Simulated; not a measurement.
# Cu2F4, LDA +U: a self-consistent calculation at fixed positions

Program: an electronic-structure code (development build), plane waves with its own PAW datasets. The cell is a known structure type with other elements put in, at an estimated volume. It was generated, and needn't be a real material.

## Input

Lengths are in Å, energies in eV and positions fractional. Keys for the starting density, mixing and convergence are left out.

```yaml
crystal:
  lattice:
    - [4.73325169, 0.0, 0.0]
    - [0.0, 4.73325169, 0.0]
    - [0.0, 0.0, 3.11141094]
  atoms:
    - { symbol: Cu, position: [0.0, 0.0, 0.0], spin: 1.0 }
    - { symbol: Cu, position: [0.5, 0.5, 0.5], spin: 1.0 }
    - { symbol: F, position: [0.304, 0.304, 0.0] }
    - { symbol: F, position: [0.696, 0.696, 0.0] }
    - { symbol: F, position: [0.804, 0.196, 0.5] }
    - { symbol: F, position: [0.196, 0.804, 0.5] }
kpoints:
  mp_grid: { grid: [4, 4, 6], shift: [0.5, 0.5, 0.0] }
magnetization:
  spin_polarized: true
scf:
  occupations: { method: fermi_dirac }
hamiltonian:
  pseudopotentials: { kind: paw }
  xc: lda
  hubbard:
    projectors: all-electron-ortho-atomic
    sites: [{ species: Cu, l: d, u_eff: 3.8 }]
basis:
  ecutwfc: 420
```

## Result

- Free energy: -16282.1890 eV per cell, -2713.6982 eV per atom (its zero depends on the PAW datasets)
- Energy extrapolated to zero smearing: -16282.1768 eV per cell
- Valence electrons: 66
- k-points at the start of the run: 12
- Spin: collinear
- Total spin moment of the cell: about 2.0 μB

Electrons near each atom are the smooth valence density's integral over a sphere (radii in Å: Cu 1.40, F 0.96). The spheres may overlap, only waves up to 11 Å⁻¹ are summed, and the values aren't ionic charges. The spin moments are the program's own, from other spheres that don't overlap.

| Atom | Electrons | Spin moment, μB |
|---|---|---|
| Cu 1 | 18.67 | 0.73 |
| Cu 2 | 18.67 | 0.73 |
| F 3 | 6.68 | 0.13 |
| F 4 | 6.68 | 0.13 |
| F 5 | 6.68 | 0.13 |
| F 6 | 6.68 | 0.13 |

Long-wave Fourier components of the smooth valence density, as its integral over the cell times exp(-iG·r), in electrons:

| h k l | d, Å | Re | Im |
|---|---|---|---|
| 1 1 0 | 3.347 | 32.5 | 0.00 |
| 1 -1 0 | 3.347 | 32.5 | 0.00 |
| 0 1 1 | 2.600 | 20.3 | 0.00 |
| 0 1 -1 | 2.600 | 20.3 | 0.00 |
| 1 0 1 | 2.600 | 20.3 | 0.00 |
| 1 0 -1 | 2.600 | 20.3 | 0.00 |
| 0 2 0 | 2.367 | 11.1 | 0.00 |
| 2 0 0 | 2.367 | 11.1 | 0.00 |
| 1 1 1 | 2.279 | -16.0 | 0.00 |
| 1 1 -1 | 2.279 | -16.0 | 0.00 |
| 1 -1 1 | 2.279 | 16.0 | 0.00 |
| 1 -1 -1 | 2.279 | 16.0 | 0.00 |
| 1 2 0 | 2.117 | 9.82 | 0.00 |
| 1 -2 0 | 2.117 | -9.82 | 0.00 |

This state isn't known to be the ground state.
